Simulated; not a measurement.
# P2Ni2Sm, r2SCAN +U: a self-consistent calculation at fixed positions

Program: an electronic-structure code (development build), plane waves with its own PAW datasets. The cell is a crystal's, with a point defect. It was generated, and needn't be a real material.

## Input

Lengths are in Å, energies in eV and positions fractional. Keys for the starting density, mixing and convergence are left out.

```yaml
crystal:
  lattice:
    - [0.067673, 3.858128, -0.013433]
    - [4.029795, 0.067673, -0.02123]
    - [2.074203, 1.979016, -4.675056]
  atoms:
    - { symbol: P, position: [0.770124, 0.249171, 0.48918] }
    - { symbol: Ni, position: [0.238852, 0.75355, 0.497836] }
    - { symbol: Sm, position: [0.989065, 0.003306, 0.005771] }
    - { symbol: P, position: [0.387153, 0.37605, 0.242529] }
    - { symbol: Ni, position: [0.639754, 0.638797, 0.743404] }
kpoints:
  mp_grid: { grid: [5, 5, 4], shift: [0.0, 0.5, 0.5] }
magnetization:
  spin_polarized: false
scf:
  occupations: { method: fermi_dirac }
hamiltonian:
  pseudopotentials: { kind: paw }
  xc: r2scan
  hubbard:
    projectors: all-electron-ortho-atomic
    sites:
      - { species: Ni, l: d, u_eff: 4.32 }
      - { species: Sm, l: f, u_eff: 6.51 }
basis:
  ecutwfc: 500
```

## Result

- Free energy: -21459.4393 eV per cell, -4291.8879 eV per atom (its zero depends on the PAW datasets)
- Energy extrapolated to zero smearing: -21459.3905 eV per cell
- Valence electrons: 62
- k-points at the start of the run: 50
- Spin: not polarised

Electrons near each atom are the smooth valence density's integral over a sphere (radii in Å: P 1.39, Ni 1.38, Sm 1.40). The spheres may overlap, only waves up to 11 Å⁻¹ are summed, and the values aren't ionic charges.

| Atom | Electrons |
|---|---|
| P 1 | 4.93 |
| Ni 2 | 18.15 |
| Sm 3 | 13.94 |
| P 4 | 5.04 |
| Ni 5 | 18.25 |

Eigenvalues of the Hubbard occupation matrices (for one spin):

- Ni 2 3d: 0.87 0.87 0.92 0.93 0.94
- Sm 3 4f: 0.00 0.00 0.01 0.01 0.97 0.97 0.97
- Ni 5 3d: 0.87 0.89 0.89 0.93 0.95

Long-wave Fourier components of the smooth valence density, as the integral over the cell of the density times exp(-iG·r), in electrons:

| h k l | d, Å | Re | Im |
|---|---|---|---|
| 0 0 1 | 4.657 | -7.62 | 11.8 |
| 0 1 1 | 3.711 | -2.79 | -21.5 |
| 0 1 0 | 3.683 | -0.62 | 21.9 |
| 1 0 1 | 3.571 | -3.81 | 4.52 |
| 1 0 0 | 3.555 | 0.23 | -1.84 |
| 1 1 1 | 2.834 | 8.16 | -2.52 |
| 1 -1 0 | 2.739 | 7.97 | -0.47 |
| 0 1 2 | 2.472 | 16.5 | 2.70 |
| 0 1 -1 | 2.447 | 17.0 | -4.42 |
| 1 1 2 | 2.435 | 21.3 | 11.9 |
| 1 0 2 | 2.426 | 17.3 | -19.2 |
| 1 0 -1 | 2.411 | 16.2 | 18.5 |
| 1 1 0 | 2.408 | 17.8 | -10.2 |
| 1 -1 -1 | 2.364 | 19.0 | -9.52 |

This state isn't known to be the ground state. Spin polarisation was switched off, and a magnetic state may lie much lower.
